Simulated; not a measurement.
# Pd2Si2Cu, PBE: a self-consistent calculation at fixed positions

Program: an electronic-structure code (development build), plane waves with its own PAW datasets. The cell is a known structure type with other elements put in, at an estimated volume. It was generated, and needn't be a real material.

## Input

Lengths are in Å, energies in eV and positions fractional. Keys for the starting density, mixing and convergence are left out.

```yaml
crystal:
  lattice:
    - [0.0, 3.929294, 0.0]
    - [3.929294, 0.0, 0.0]
    - [1.964647, 1.964647, -4.668332]
  atoms:
    - { symbol: Pd, position: [0.75, 0.25, 0.5] }
    - { symbol: Pd, position: [0.25, 0.75, 0.5] }
    - { symbol: Si, position: [0.39, 0.39, 0.22] }
    - { symbol: Si, position: [0.61, 0.61, 0.78] }
    - { symbol: Cu, position: [0.0, 0.0, 0.0] }
kpoints:
  mp_grid: { grid: [5, 5, 4], shift: [0.0, 0.0, 0.0] }
magnetization:
  spin_polarized: false
scf:
  occupations: { method: tetrahedron }
  lower_state_search: "off"
hamiltonian:
  pseudopotentials: { kind: paw }
  xc: pbe
basis:
  ecutwfc: 420
```

## Result

- Free energy: -21842.9818 eV per cell, -4368.5964 eV per atom (its zero depends on the PAW datasets)
- Valence electrons: 63
- k-points at the start of the run: 33
- Spin: not polarised

Electrons near each atom are the smooth valence density's integral over a sphere (radii in Å: Pd 1.40, Si 1.40, Cu 1.40). The spheres may overlap, only waves up to 11 Å⁻¹ are summed, and the values aren't ionic charges.

| Atom | Electrons |
|---|---|
| Pd 1 | 17.74 |
| Pd 2 | 17.74 |
| Si 3 | 4.10 |
| Si 4 | 4.10 |
| Cu 5 | 18.22 |

Long-wave Fourier components of the smooth valence density, as its integral over the cell times exp(-iG·r), in electrons:

| h k l | d, Å | Re | Im |
|---|---|---|---|
| 0 0 1 | 4.668 | -11.9 | 0.00 |
| 0 1 0 | 3.622 | 13.1 | 0.00 |
| 1 0 0 | 3.622 | 13.1 | 0.00 |
| 0 1 1 | 3.622 | 13.1 | 0.00 |
| 1 0 1 | 3.622 | 13.1 | 0.00 |
| 1 1 1 | 2.778 | -6.06 | 0.00 |
| 1 -1 0 | 2.778 | -6.06 | 0.00 |
| 0 1 2 | 2.440 | 13.4 | 0.00 |
| 0 1 -1 | 2.440 | 13.4 | 0.00 |
| 1 0 2 | 2.440 | 13.4 | 0.00 |
| 1 0 -1 | 2.440 | 13.4 | 0.00 |
| 1 1 0 | 2.388 | 31.7 | 0.00 |
| 1 1 2 | 2.388 | 31.7 | 0.00 |
| 1 -1 1 | 2.388 | 31.7 | 0.00 |

This state isn't known to be the ground state.
